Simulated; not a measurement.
# GdSe, PBE: a self-consistent calculation at fixed positions

Program: an electronic-structure code (development build), plane waves with its own PAW datasets. The system is an isolated atom, molecule or cluster in a periodic box.

## Input

Lengths are in Å, energies in eV and positions fractional. Keys for the starting density, mixing and convergence are left out.

```yaml
crystal:
  lattice:
    - [6.644047, 0.0, 0.0]
    - [0.0, 8.013269, 0.0]
    - [0.0, 0.0, 10.612593]
  atoms:
    - { symbol: Gd, position: [0.476191, 0.838643, 0.8208] }
    - { symbol: Se, position: [0.580898, 0.520742, 0.902792] }
kpoints:
  mp_grid: { grid: [1, 1, 1], shift: [0.0, 0.0, 0.0] }
magnetization:
  spin_polarized: false
scf:
  occupations: { method: fermi_dirac }
  lower_state_search: "off"
hamiltonian:
  pseudopotentials: { kind: paw }
  xc: pbe
basis:
  ecutwfc: 420
```

## Result

- Free energy: -14793.0435 eV per cell, -7396.5218 eV per atom (its zero depends on the PAW datasets)
- Energy extrapolated to zero smearing: -14792.5305 eV per cell
- Valence electrons: 34
- k-points at the start of the run: 1
- Spin: not polarised

Electrons near each atom are the smooth valence density's integral over a sphere (radii in Å: Gd 1.40, Se 1.40). The spheres may overlap, only waves up to 11 Å⁻¹ are summed, and the values aren't ionic charges.

| Atom | Electrons |
|---|---|
| Gd 1 | 15.81 |
| Se 2 | 14.84 |

Long-wave Fourier components of the smooth valence density, as its integral over the cell times exp(-iG·r), in electrons:

| h k l | d, Å | Re | Im |
|---|---|---|---|
| 0 0 1 | 10.613 | 20.2 | 24.1 |
| 0 1 0 | 8.013 | -7.14 | 15.6 |
| 1 0 0 | 6.644 | -28.3 | 5.03 |
| 0 1 1 | 6.395 | -21.5 | 5.98 |
| 0 1 -1 | 6.395 | 4.10 | 8.60 |
| 1 0 1 | 5.631 | -18.7 | -15.6 |
| 1 0 -1 | 5.631 | -14.5 | 25.2 |
| 0 0 2 | 5.306 | -4.38 | 24.6 |
| 1 1 0 | 5.115 | 5.59 | -21.6 |
| 1 -1 0 | 5.115 | 4.02 | 5.74 |
| 1 1 1 | 4.607 | 22.6 | -10.8 |
| 1 1 -1 | 4.607 | -9.55 | -13.4 |
| 1 -1 1 | 4.607 | 0.04 | -0.13 |
| 1 -1 -1 | 4.607 | 13.1 | 1.25 |

This state isn't known to be the ground state.
